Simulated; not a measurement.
# MnO2H2, LDA +U with spin-orbit coupling: a self-consistent calculation at fixed positions

Program: an electronic-structure code (development build), plane waves with its own PAW datasets. The cell is strained, with displaced atoms. It was generated, and needn't be a real material.

## Input

Lengths are in Å, energies in eV and positions fractional. Keys for the starting density, mixing and convergence are left out.

```yaml
crystal:
  lattice:
    - [1.634591, 2.784768, -0.023559]
    - [-1.615079, 2.773502, -0.020147]
    - [-0.004703, -0.034783, 4.435403]
  atoms:
    - { symbol: Mn, position: [0.01719, 0.985815, 0.998773], spin: 4.5, spin_axis: [-0.00106, -0.00784, 0.99997] }
    - { symbol: O, position: [0.332269, 0.33527, 0.221878] }
    - { symbol: O, position: [0.668255, 0.662636, 0.778603] }
    - { symbol: H, position: [0.320343, 0.333675, 0.43888] }
    - { symbol: H, position: [0.655323, 0.66084, 0.550087] }
kpoints:
  mp_grid: { grid: [6, 6, 4], shift: [0.0, 0.0, 0.5] }
magnetization:
  noncollinear: true
  spin_orbit: true
scf:
  occupations: { method: fermi_dirac }
hamiltonian:
  pseudopotentials: { kind: paw_fr }
  xc: lda
  hubbard:
    projectors: all-electron-ortho-atomic
    sites: [{ species: Mn, l: d, u_eff: 3.63 }]
basis:
  ecutwfc: 420
```

## Result

- Free energy: -4982.3839 eV per cell, -996.4768 eV per atom (its zero depends on the PAW datasets)
- Energy extrapolated to zero smearing: -4982.3839 eV per cell
- Valence electrons: 29
- k-points at the start of the run: 144
- Spin: spinor wavefunctions
- Total spin moment of the cell: about (0.0, 0.0, 5.0) μB

Electrons near each atom are the smooth valence density's integral over a sphere (radii in Å: Mn 1.40, O 0.95, H 0.66). The spheres may overlap, only waves up to 11 Å⁻¹ are summed, and the values aren't ionic charges. The spin moments are the program's own, under a smooth weight round each atom that overlaps its neighbours', so an atom can show some of a neighbour's spin and they needn't add up to the total.

| Atom | Electrons | Spin moment (x, y, z), μB |
|---|---|---|
| Mn 1 | 14.49 | -0.01, -0.03, 4.26 |
| O 2 | 5.88 | 0.00, 0.00, 0.46 |
| O 3 | 5.84 | 0.00, 0.00, 0.47 |
| H 4 | 1.06 | 0.00, 0.00, 0.11 |
| H 5 | 0.93 | 0.00, 0.00, 0.11 |

Eigenvalues of the Hubbard occupation matrices (spin and orbital together):

- Mn 1 3d: 0.02 0.03 0.03 0.10 0.11 0.99 0.99 0.99 1.00 1.00

Long-wave Fourier components of the smooth valence density, as its integral over the cell times exp(-iG·r), in electrons:

| h k l | d, Å | Re | Im |
|---|---|---|---|
| 0 0 1 | 4.435 | 12.9 | 0.05 |
| 1 0 0 | 2.814 | 5.18 | -1.11 |
| 0 1 0 | 2.797 | 4.97 | 0.83 |
| 1 1 0 | 2.779 | 5.23 | -0.24 |
| 1 0 -1 | 2.386 | 15.2 | -1.01 |
| 0 1 -1 | 2.372 | 15.1 | 0.75 |
| 1 1 -1 | 2.372 | 1.92 | -0.29 |
| 1 0 1 | 2.366 | 1.89 | -0.85 |
| 0 1 1 | 2.359 | 1.99 | 0.83 |
| 1 1 1 | 2.338 | 15.0 | -0.01 |
| 0 0 2 | 2.217 | 2.31 | 0.19 |
| 1 0 -2 | 1.750 | 9.79 | -0.80 |
| 1 1 -2 | 1.747 | 7.49 | -0.22 |
| 0 1 -2 | 1.743 | 9.84 | 0.55 |

This state isn't known to be the ground state.
